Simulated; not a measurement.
# Te4InOs2, r2SCAN with spin-orbit coupling: a self-consistent calculation at fixed positions

Program: an electronic-structure code (development build), plane waves with its own PAW datasets. The cell is a known structure type with other elements put in, at an estimated volume. It was generated, and needn't be a real material.

## Input

Lengths are in Å, energies in eV and positions fractional. Keys for the starting density, mixing and convergence are left out.

```yaml
crystal:
  lattice:
    - [0.0, 6.086035, 0.0]
    - [6.086035, 0.0, 0.0]
    - [3.043018, 3.043018, -6.181209]
  atoms:
    - { symbol: Te, position: [0.375, 0.375, 0.75] }
    - { symbol: Te, position: [0.625, 0.125, 0.25] }
    - { symbol: Te, position: [0.875, 0.875, 0.75] }
    - { symbol: Te, position: [0.125, 0.625, 0.25] }
    - { symbol: In, position: [0.0, 0.0, 0.0] }
    - { symbol: Os, position: [0.75, 0.25, 0.5], spin: 2, spin_axis: [-0.24747, 0.08693, 0.96499] }
    - { symbol: Os, position: [0.5, 0.5, 0.0], spin: 2, spin_axis: [-0.24747, 0.08693, 0.96499] }
kpoints:
  mp_grid: { grid: [4, 4, 3], shift: [0.5, 0.5, 0.0] }
magnetization:
  noncollinear: true
  spin_orbit: true
scf:
  occupations: { method: cold, width: 0.0422 }
hamiltonian:
  pseudopotentials: { kind: paw_fr }
  xc: r2scan
basis:
  ecutwfc: 500
```

## Result

- Free energy: -56278.0473 eV per cell, -8039.7210 eV per atom (its zero depends on the PAW datasets)
- Energy extrapolated to zero smearing: -56278.0469 eV per cell
- Valence electrons: 109
- k-points at the start of the run: 48
- Spin: spinor wavefunctions
- Total spin moment of the cell: about (-0.2, 0.1, 0.8) μB

Electrons near each atom are the smooth valence density's integral over a sphere (radii in Å: Te 1.40, In 1.40, Os 1.40). The spheres may overlap, only waves up to 11 Å⁻¹ are summed, and the values aren't ionic charges. The spin moments are the program's own, under a smooth weight round each atom that overlaps its neighbours', so an atom can show some of a neighbour's spin and they needn't add up to the total.

| Atom | Electrons | Spin moment (x, y, z), μB |
|---|---|---|
| Te 1 | 14.19 | 0.00, 0.00, 0.01 |
| Te 2 | 14.19 | 0.00, 0.00, 0.01 |
| Te 3 | 14.19 | 0.00, 0.00, 0.01 |
| Te 4 | 14.19 | 0.00, 0.00, 0.01 |
| In 5 | 11.70 | 0.00, 0.00, 0.01 |
| Os 6 | 14.67 | -0.12, 0.04, 0.44 |
| Os 7 | 14.67 | 0.00, 0.00, -0.01 |

Long-wave Fourier components of the smooth valence density, as its integral over the cell times exp(-iG·r), in electrons:

| h k l | d, Å | Re | Im |
|---|---|---|---|
| 0 0 1 | 6.181 | 11.1 | 0.00 |
| 0 1 1 | 5.460 | -2.68 | 13.3 |
| 1 0 1 | 5.460 | -2.68 | -13.3 |
| 0 1 0 | 5.460 | -2.68 | -13.3 |
| 1 0 0 | 5.460 | -2.68 | 13.3 |
| 1 -1 0 | 4.303 | 9.53 | 0.00 |
| 1 1 1 | 4.303 | 9.53 | 0.00 |
| 1 1 2 | 3.532 | 29.5 | -42.5 |
| 1 -1 1 | 3.532 | 29.5 | 42.5 |
| 1 -1 -1 | 3.532 | 29.5 | -42.5 |
| 1 1 0 | 3.532 | 29.5 | 42.5 |
| 0 1 2 | 3.412 | -1.84 | -10.2 |
| 1 0 2 | 3.412 | -1.84 | 10.2 |
| 0 1 -1 | 3.412 | -1.84 | 10.2 |

This state isn't known to be the ground state.
